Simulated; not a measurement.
# W2Fe2Ba4O12, PBE +U: a self-consistent calculation at fixed positions

Program: an electronic-structure code (development build), plane waves with its own PAW datasets. The cell matches entry 1531103 of the Crystallography Open Database, at 1.012 times its volume per atom.

## Input

Lengths are in Å, energies in eV and positions fractional. Keys for the starting density, mixing and convergence are left out.

```yaml
crystal:
  lattice:
    - [0.0, 0.0, 8.14433235]
    - [5.76840839, 0.0, 0.0]
    - [0.0, 5.76840839, 0.0]
  atoms:
    - { symbol: W, position: [0.0, 0.0, 0.0], spin: 1.0 }
    - { symbol: W, position: [0.5, 0.5, 0.5], spin: 1.0 }
    - { symbol: Fe, position: [0.0, 0.5, 0.5], spin: 4.0 }
    - { symbol: Fe, position: [0.5, 0.0, 0.0], spin: 4.0 }
    - { symbol: Ba, position: [0.25, 0.0, 0.5] }
    - { symbol: Ba, position: [0.75, 0.5, 0.0] }
    - { symbol: Ba, position: [0.25, 0.5, 0.0] }
    - { symbol: Ba, position: [0.75, 0.0, 0.5] }
    - { symbol: O, position: [0.0, 0.238, 0.24] }
    - { symbol: O, position: [0.5, 0.738, 0.74] }
    - { symbol: O, position: [0.0, 0.76, 0.238] }
    - { symbol: O, position: [0.5, 0.26, 0.738] }
    - { symbol: O, position: [0.0, 0.762, 0.76] }
    - { symbol: O, position: [0.5, 0.262, 0.26] }
    - { symbol: O, position: [0.0, 0.24, 0.762] }
    - { symbol: O, position: [0.5, 0.74, 0.262] }
    - { symbol: O, position: [0.236, 0.0, 0.0] }
    - { symbol: O, position: [0.736, 0.5, 0.5] }
    - { symbol: O, position: [0.264, 0.5, 0.5] }
    - { symbol: O, position: [0.764, 0.0, 0.0] }
kpoints:
  mp_grid: { grid: [3, 3, 3], shift: [0.0, 0.5, 0.5] }
magnetization:
  spin_polarized: true
scf:
  occupations: { method: fermi_dirac }
hamiltonian:
  pseudopotentials: { kind: paw }
  xc: pbe
  hubbard:
    projectors: all-electron-ortho-atomic
    sites:
      - { species: Fe, l: d, u_eff: 1.45 }
      - { species: O, l: p, u_eff: 6.39 }
basis:
  ecutwfc: 420
```

## Result

- Free energy: -60327.6699 eV per cell, -3016.3835 eV per atom (its zero depends on the PAW datasets)
- Energy extrapolated to zero smearing: -60327.6337 eV per cell
- Valence electrons: 172
- k-points at the start of the run: 14 (the crystal's symmetry wasn't imposed)
- Spin: collinear
- Total spin moment of the cell: about 8.0 μB

Electrons near each atom are the smooth valence density's integral over a sphere (radii in Å: W 1.40, Fe 1.40, Ba 1.40, O 0.95). The spheres may overlap, only waves up to 11 Å⁻¹ are summed, and the values aren't ionic charges. The spin moments are the program's own, from other spheres that don't overlap.

| Atom | Electrons | Spin moment, μB |
|---|---|---|
| W 1 | 13.18 | -0.08 |
| W 2 | 13.18 | -0.08 |
| Fe 3 | 15.25 | 3.63 |
| Fe 4 | 15.25 | 3.63 |
| Ba 5 | 7.39 | 0.00 |
| Ba 6 | 7.39 | 0.00 |
| Ba 7 | 7.39 | 0.00 |
| Ba 8 | 7.39 | 0.00 |
| O 9 | 5.81 | 0.04 |
| O 10 | 5.80 | 0.04 |
| O 11 | 5.80 | 0.04 |
| O 12 | 5.81 | 0.04 |
| O 13 | 5.81 | 0.04 |
| O 14 | 5.80 | 0.04 |
| O 15 | 5.80 | 0.04 |
| O 16 | 5.81 | 0.04 |
| O 17 | 5.82 | 0.04 |
| O 18 | 5.82 | 0.04 |
| O 19 | 5.82 | 0.04 |
| O 20 | 5.82 | 0.04 |

Long-wave Fourier components of the smooth valence density, as its integral over the cell times exp(-iG·r), in electrons:

| h k l | d, Å | Re | Im |
|---|---|---|---|
| 1 0 1 | 4.707 | -1.86 | 0.00 |
| 1 0 -1 | 4.707 | -1.87 | 0.00 |
| 1 1 0 | 4.707 | -1.85 | 0.00 |
| 1 -1 0 | 4.707 | -1.88 | 0.00 |
| 0 1 1 | 4.079 | 44.0 | 0.00 |
| 0 1 -1 | 4.079 | 44.0 | 0.00 |
| 2 0 0 | 4.072 | 44.1 | 0.00 |
| 1 -1 1 | 3.647 | -0.07 | 0.00 |
| 1 -1 -1 | 3.647 | 0.07 | 0.00 |
| 2 0 1 | 3.327 | 0.04 | 0.00 |
| 2 0 -1 | 3.327 | -0.04 | 0.00 |
| 0 0 2 | 2.884 | 30.6 | 0.00 |
| 0 2 0 | 2.884 | 30.6 | 0.00 |
| 2 1 1 | 2.882 | 30.6 | 0.00 |

This state isn't known to be the ground state.
